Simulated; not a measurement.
# AuNi2, PBE0: a self-consistent calculation at fixed positions

Program: an electronic-structure code (development build), plane waves with its own PAW datasets. The cell is a known structure type with other elements put in, at an estimated volume. It was generated, and needn't be a real material.

## Input

Lengths are in Å, energies in eV and positions fractional. Keys for the starting density, mixing and convergence are left out.

```yaml
crystal:
  lattice:
    - [0.0, 2.78183932, 2.78183932]
    - [2.78183932, 0.0, 2.78183932]
    - [2.78183932, 2.78183932, 0.0]
  atoms:
    - { symbol: Au, position: [0.0, 0.0, 0.0] }
    - { symbol: Ni, position: [0.25, 0.25, 0.25], spin: 2.0 }
    - { symbol: Ni, position: [0.75, 0.75, 0.75], spin: 2.0 }
kpoints:
  mp_grid: { grid: [6, 6, 6], shift: [0, 0, 0] }
magnetization:
  spin_polarized: true
scf:
  occupations: { method: cold, width: 0.2894 }
hamiltonian:
  pseudopotentials: { kind: paw }
  xc: pbe0
basis:
  ecutwfc: 420
```

## Result

- Free energy: -24823.3365 eV per cell, -8274.4455 eV per atom (its zero depends on the PAW datasets)
- Energy extrapolated to zero smearing: -24823.3390 eV per cell
- Valence electrons: 55
- k-points at the start of the run: 16
- Spin: collinear
- Total spin moment of the cell: about 2.1 μB

Electrons near each atom are the smooth valence density's integral over a sphere (radii in Å: Au 1.40, Ni 1.38). The spheres may overlap, only waves up to 11 Å⁻¹ are summed, and the values aren't ionic charges. The spin moments are the program's own, from other spheres that don't overlap.

| Atom | Electrons | Spin moment, μB |
|---|---|---|
| Au 1 | 18.37 | 0.06 |
| Ni 2 | 17.75 | 1.03 |
| Ni 3 | 17.79 | 0.99 |

Long-wave Fourier components of the smooth valence density, as its integral over the cell times exp(-iG·r), in electrons:

| h k l | d, Å | Re | Im |
|---|---|---|---|
| 0 0 1 | 3.212 | 12.4 | 0.01 |
| 0 1 0 | 3.212 | 12.4 | 0.01 |
| 1 0 0 | 3.212 | 12.4 | 0.01 |
| 1 1 1 | 3.212 | 12.4 | -0.01 |
| 0 1 1 | 2.782 | -15.2 | 0.00 |
| 1 0 1 | 2.782 | -15.3 | 0.00 |
| 1 1 0 | 2.782 | -15.3 | 0.00 |
| 0 1 -1 | 1.967 | 27.6 | 0.00 |
| 1 0 -1 | 1.967 | 27.6 | 0.00 |
| 1 1 2 | 1.967 | 27.6 | 0.00 |
| 1 2 1 | 1.967 | 27.6 | 0.00 |
| 1 -1 0 | 1.967 | 27.6 | 0.00 |
| 2 1 1 | 1.967 | 27.6 | 0.00 |
| 0 1 2 | 1.677 | 4.94 | 0.23 |

This state isn't known to be the ground state.
